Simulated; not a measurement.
# Be2SiDy2, a composed functional: a self-consistent calculation at fixed positions

Program: an electronic-structure code (development build), plane waves with its own PAW datasets. The cell is a crystal's, with a point defect. It was generated, and needn't be a real material.

## Input

Lengths are in Å, energies in eV and positions fractional. Keys for the starting density, mixing and convergence are left out.

```yaml
crystal:
  lattice:
    - [3.881191, 0.017617, 0.037696]
    - [0.017617, 3.591206, 0.007114]
    - [0.071075, 0.013413, 7.279043]
  atoms:
    - { symbol: Be, position: [0.745022, 0.252333, 0.992209] }
    - { symbol: Be, position: [0.245962, 0.741046, 0.984623] }
    - { symbol: Si, position: [0.751558, 0.761249, 0.724759] }
    - { symbol: Dy, position: [0.237022, 0.260294, 0.670741] }
    - { symbol: Dy, position: [0.742529, 0.744045, 0.335066] }
kpoints:
  mp_grid: { grid: [5, 5, 3], shift: [0.0, 0.5, 0.5] }
magnetization:
  spin_polarized: false
scf:
  occupations: { method: fermi_dirac }
  lower_state_search: standard
hamiltonian:
  pseudopotentials: { kind: paw }
  xc: { exchange: r2scan, correlation: pbesol }
basis:
  ecutwfc: 500
```

## Result

- Free energy: -22076.8798 eV per cell, -4415.3760 eV per atom (its zero depends on the PAW datasets)
- Energy extrapolated to zero smearing: -22076.5937 eV per cell
- Valence electrons: 48
- k-points at the start of the run: 38
- Spin: not polarised

Electrons near each atom are the smooth valence density's integral over a sphere (radii in Å: Be 1.31, Si 1.40, Dy 1.40). The spheres may overlap, only waves up to 11 Å⁻¹ are summed, and the values aren't ionic charges.

| Atom | Electrons |
|---|---|
| Be 1 | 1.55 |
| Be 2 | 1.50 |
| Si 3 | 3.61 |
| Dy 4 | 18.09 |
| Dy 5 | 17.80 |

Long-wave Fourier components of the smooth valence density, as its integral over the cell times exp(-iG·r), in electrons:

| h k l | d, Å | Re | Im |
|---|---|---|---|
| 0 0 1 | 7.278 | -15.2 | 3.91 |
| 1 0 0 | 3.881 | 0.54 | 1.98 |
| 0 0 2 | 3.639 | -14.6 | -0.08 |
| 0 1 0 | 3.591 | -1.37 | 1.68 |
| 1 0 1 | 3.452 | 22.2 | 0.84 |
| 1 0 -1 | 3.397 | -22.5 | -2.30 |
| 0 1 1 | 3.225 | 22.1 | -1.00 |
| 0 1 -1 | 3.216 | -21.0 | -0.54 |
| 1 0 2 | 2.681 | -19.8 | -1.21 |
| 1 1 0 | 2.648 | -22.9 | -1.09 |
| 1 0 -2 | 2.629 | 19.0 | 1.35 |
| 1 -1 0 | 2.623 | 22.6 | 1.77 |
| 0 1 2 | 2.561 | -18.4 | 0.38 |
| 0 1 -2 | 2.551 | 19.4 | -0.06 |

This state isn't known to be the ground state.
